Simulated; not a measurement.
# Co2N2, HSE06: a self-consistent calculation at fixed positions

Program: an electronic-structure code (development build), plane waves with its own PAW datasets. The cell is a known structure type with other elements put in, at an estimated volume. It was generated, and needn't be a real material.

## Input

Lengths are in Å, energies in eV and positions fractional. Keys for the starting density, mixing and convergence are left out.

```yaml
crystal:
  lattice:
    - [2.980742, 0.0, 0.0]
    - [-1.490371, 2.5814, 0.0]
    - [0.0, 0.0, 4.773022]
  atoms:
    - { symbol: Co, position: [0.66667, 0.33333, 0.0], spin: 3.0 }
    - { symbol: Co, position: [0.33334, 0.66667, 0.5], spin: -3.0 }
    - { symbol: "N", position: [0.66667, 0.33333, 0.382] }
    - { symbol: "N", position: [0.33334, 0.66667, 0.882] }
kpoints:
  mp_grid: { grid: [7, 7, 4], shift: [0, 0, 0] }
magnetization:
  spin_polarized: true
scf:
  occupations: { method: gaussian, width: 0.0127 }
hamiltonian:
  pseudopotentials: { kind: paw }
  xc: hse06
basis:
  ecutwfc: 420
```

## Result

- Free energy: -11013.7358 eV per cell, -2753.4339 eV per atom (its zero depends on the PAW datasets)
- Energy extrapolated to zero smearing: -11013.7357 eV per cell
- Valence electrons: 44
- k-points at the start of the run: 28
- Spin: collinear
- Total spin moment of the cell: about -0.9 μB

Electrons near each atom are the smooth valence density's integral over a sphere (radii in Å: Co 1.39, N 1.02). The spheres may overlap, only waves up to 11 Å⁻¹ are summed, and the values aren't ionic charges. The spin moments are the program's own, from other spheres that don't overlap.

| Atom | Electrons | Spin moment, μB |
|---|---|---|
| Co 1 | 18.10 | 1.50 |
| Co 2 | 18.11 | -2.03 |
| N 3 | 5.23 | -0.07 |
| N 4 | 5.23 | -0.23 |

Long-wave Fourier components of the smooth valence density, as the integral over the cell of the density times exp(-iG·r), in electrons:

| h k l | d, Å | Re | Im |
|---|---|---|---|
| 1 0 0 | 2.581 | -14.5 | 0.00 |
| 0 1 0 | 2.581 | -14.5 | 0.00 |
| 1 -1 0 | 2.581 | -14.5 | 0.00 |
| 0 0 2 | 2.386 | 22.3 | 5.48 |
| 1 0 1 | 2.271 | 2.97 | 15.0 |
| 1 0 -1 | 2.271 | -3.00 | 15.1 |
| 0 1 1 | 2.271 | -2.99 | -15.0 |
| 0 1 -1 | 2.271 | 2.98 | -15.0 |
| 1 -1 1 | 2.271 | -2.99 | -15.0 |
| 1 -1 -1 | 2.271 | 2.98 | -15.0 |
| 1 0 2 | 1.752 | -8.63 | -1.47 |
| 1 0 -2 | 1.752 | -8.65 | 1.54 |
| 0 1 2 | 1.752 | -8.63 | -1.54 |
| 0 1 -2 | 1.752 | -8.67 | 1.48 |

This state isn't known to be the ground state. A hybrid can settle in a wrong state on a partly filled d or f shell, so these values are doubtful.
